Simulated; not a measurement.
# F6CoSn, PBE +U: a self-consistent calculation at fixed positions

Program: an electronic-structure code (development build), plane waves with its own PAW datasets. The cell is strained, with displaced atoms. It was generated, and needn't be a real material.

## Input

Lengths are in Å, energies in eV and positions fractional. Keys for the starting density, mixing and convergence are left out.

```yaml
crystal:
  lattice:
    - [5.102512, 0.027676, 0.050151]
    - [-2.527288, 4.378079, -0.100079]
    - [0.028719, -3.00513, 4.41113]
  atoms:
    - { symbol: F, position: [0.451084, 0.227363, 0.235189] }
    - { symbol: F, position: [0.043174, 0.438797, 0.234235] }
    - { symbol: F, position: [0.77872, 0.753841, 0.269217] }
    - { symbol: F, position: [0.600739, 0.761355, 0.744012] }
    - { symbol: F, position: [0.969877, 0.529464, 0.747194] }
    - { symbol: F, position: [0.212104, 0.175394, 0.74149] }
    - { symbol: Co, position: [0.519319, 0.025524, 0.510893] }
    - { symbol: Sn, position: [0.000378, 0.971393, 0.998813] }
kpoints:
  mp_grid: { grid: [4, 5, 4], shift: [0.0, 0.0, 0.0] }
magnetization:
  spin_polarized: true
scf:
  occupations: { method: cold, width: 0.0408 }
hamiltonian:
  pseudopotentials: { kind: paw }
  xc: pbe
  hubbard:
    projectors: all-electron-ortho-atomic
    sites: [{ species: Co, l: d, u_eff: 6.27 }]
basis:
  ecutwfc: 420
```

## Result

- Free energy: -15998.1665 eV per cell, -1999.7708 eV per atom (its zero depends on the PAW datasets)
- Energy extrapolated to zero smearing: -15998.1665 eV per cell
- Valence electrons: 73
- k-points at the start of the run: 42
- Spin: collinear
- Total spin moment of the cell: about 3.0 μB

Electrons near each atom are the smooth valence density's integral over a sphere (radii in Å: F 0.96, Co 1.39, Sn 1.40). The spheres may overlap, only waves up to 11 Å⁻¹ are summed, and the values aren't ionic charges. The spin moments are the program's own, from other spheres that don't overlap.

| Atom | Electrons | Spin moment, μB |
|---|---|---|
| F 1 | 6.70 | 0.01 |
| F 2 | 6.73 | 0.01 |
| F 3 | 6.65 | 0.01 |
| F 4 | 6.75 | 0.01 |
| F 5 | 6.79 | 0.02 |
| F 6 | 6.70 | 0.02 |
| Co 7 | 15.60 | 2.69 |
| Sn 8 | 13.02 | 0.00 |

Eigenvalues of the Hubbard occupation matrices (spin up; spin down):

- Co 7 3d: 1.00 1.00 1.00 1.00 1.00; 0.01 0.05 0.06 1.00 1.00

Long-wave Fourier components of the smooth valence density, as the integral over the cell of the density times exp(-iG·r), in electrons:

| h k l | d, Å | Re | Im |
|---|---|---|---|
| 0 0 1 | 4.359 | -4.16 | 1.12 |
| 0 1 -1 | 4.206 | -0.61 | -0.40 |
| 1 0 0 | 4.198 | -0.18 | 3.03 |
| 1 -1 0 | 4.118 | 1.71 | -4.05 |
| 1 -1 1 | 3.705 | 16.4 | -0.81 |
| 1 0 -1 | 3.669 | 18.8 | -3.00 |
| 0 1 0 | 3.587 | 14.8 | -0.96 |
| 0 1 -2 | 2.667 | 27.6 | 0.58 |
| 1 0 1 | 2.631 | 21.4 | -1.76 |
| 1 -1 -1 | 2.579 | 21.0 | -1.32 |
| 1 1 -1 | 2.551 | 6.34 | -0.63 |
| 2 -1 0 | 2.551 | 5.76 | 1.40 |
| 1 -2 1 | 2.526 | 4.94 | 4.03 |
| 1 -1 2 | 2.282 | -8.61 | 2.33 |

This state isn't known to be the ground state.
